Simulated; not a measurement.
# S2Se6Ta2, PBE: a self-consistent calculation at fixed positions

Program: an electronic-structure code (development build), plane waves with its own PAW datasets. The cell is a known structure type with other elements put in, at an estimated volume. It was generated, and needn't be a real material.

## Input

Lengths are in Å, energies in eV and positions fractional. Keys for the starting density, mixing and convergence are left out.

```yaml
crystal:
  lattice:
    - [6.897152, 0.0, 0.0]
    - [-3.448576, 5.973109, 0.0]
    - [0.0, 0.0, 5.786918]
  atoms:
    - { symbol: S, position: [0.3333, 0.6667, 0.75] }
    - { symbol: S, position: [0.6666, 0.3333, 0.25] }
    - { symbol: Se, position: [0.1686, 0.3372, 0.25] }
    - { symbol: Se, position: [0.8314, 0.1686, 0.75] }
    - { symbol: Se, position: [0.6628, 0.8314, 0.25] }
    - { symbol: Se, position: [0.8314, 0.6628, 0.75] }
    - { symbol: Se, position: [0.1686, 0.8314, 0.25] }
    - { symbol: Se, position: [0.3372, 0.1686, 0.75] }
    - { symbol: Ta, position: [0.0, 0.0, 0.0] }
    - { symbol: Ta, position: [0.0, 0.0, 0.5] }
kpoints:
  mp_grid: { grid: [3, 3, 3], shift: [0.0, 0.0, 0.5] }
magnetization:
  spin_polarized: false
scf:
  occupations: { method: fermi_dirac }
  lower_state_search: "off"
hamiltonian:
  pseudopotentials: { kind: paw }
  xc: pbe
basis:
  ecutwfc: 420
```

## Result

- Free energy: -54481.2774 eV per cell, -5448.1277 eV per atom (its zero depends on the PAW datasets)
- Energy extrapolated to zero smearing: -54481.0911 eV per cell
- Valence electrons: 134
- k-points at the start of the run: 8
- Spin: not polarised

Electrons near each atom are the smooth valence density's integral over a sphere (radii in Å: S 1.32, Se 1.40, Ta 1.40). The spheres may overlap, only waves up to 11 Å⁻¹ are summed, and the values aren't ionic charges.

| Atom | Electrons |
|---|---|
| S 1 | 4.83 |
| S 2 | 4.83 |
| Se 3 | 15.00 |
| Se 4 | 15.00 |
| Se 5 | 15.00 |
| Se 6 | 15.00 |
| Se 7 | 15.00 |
| Se 8 | 15.00 |
| Ta 9 | 11.64 |
| Ta 10 | 11.64 |

Long-wave Fourier components of the smooth valence density, as its integral over the cell times exp(-iG·r), in electrons:

| h k l | d, Å | Re | Im |
|---|---|---|---|
| 0 1 0 | 5.973 | 29.5 | 0.00 |
| 1 0 0 | 5.973 | 29.5 | 0.00 |
| 1 -1 0 | 5.973 | 29.5 | 0.00 |
| 0 1 1 | 4.156 | 16.0 | 0.00 |
| 0 1 -1 | 4.156 | -16.0 | 0.00 |
| 1 0 1 | 4.156 | -16.0 | 0.00 |
| 1 0 -1 | 4.156 | 16.0 | 0.00 |
| 1 -1 1 | 4.156 | 16.0 | 0.00 |
| 1 -1 -1 | 4.156 | -16.0 | 0.00 |
| 1 1 0 | 3.449 | -1.94 | 0.00 |
| 1 -2 0 | 3.449 | -1.94 | 0.00 |
| 2 -1 0 | 3.449 | -1.94 | 0.00 |
| 0 2 0 | 2.987 | -21.8 | 0.00 |
| 2 0 0 | 2.987 | -21.8 | 0.00 |

This state isn't known to be the ground state.
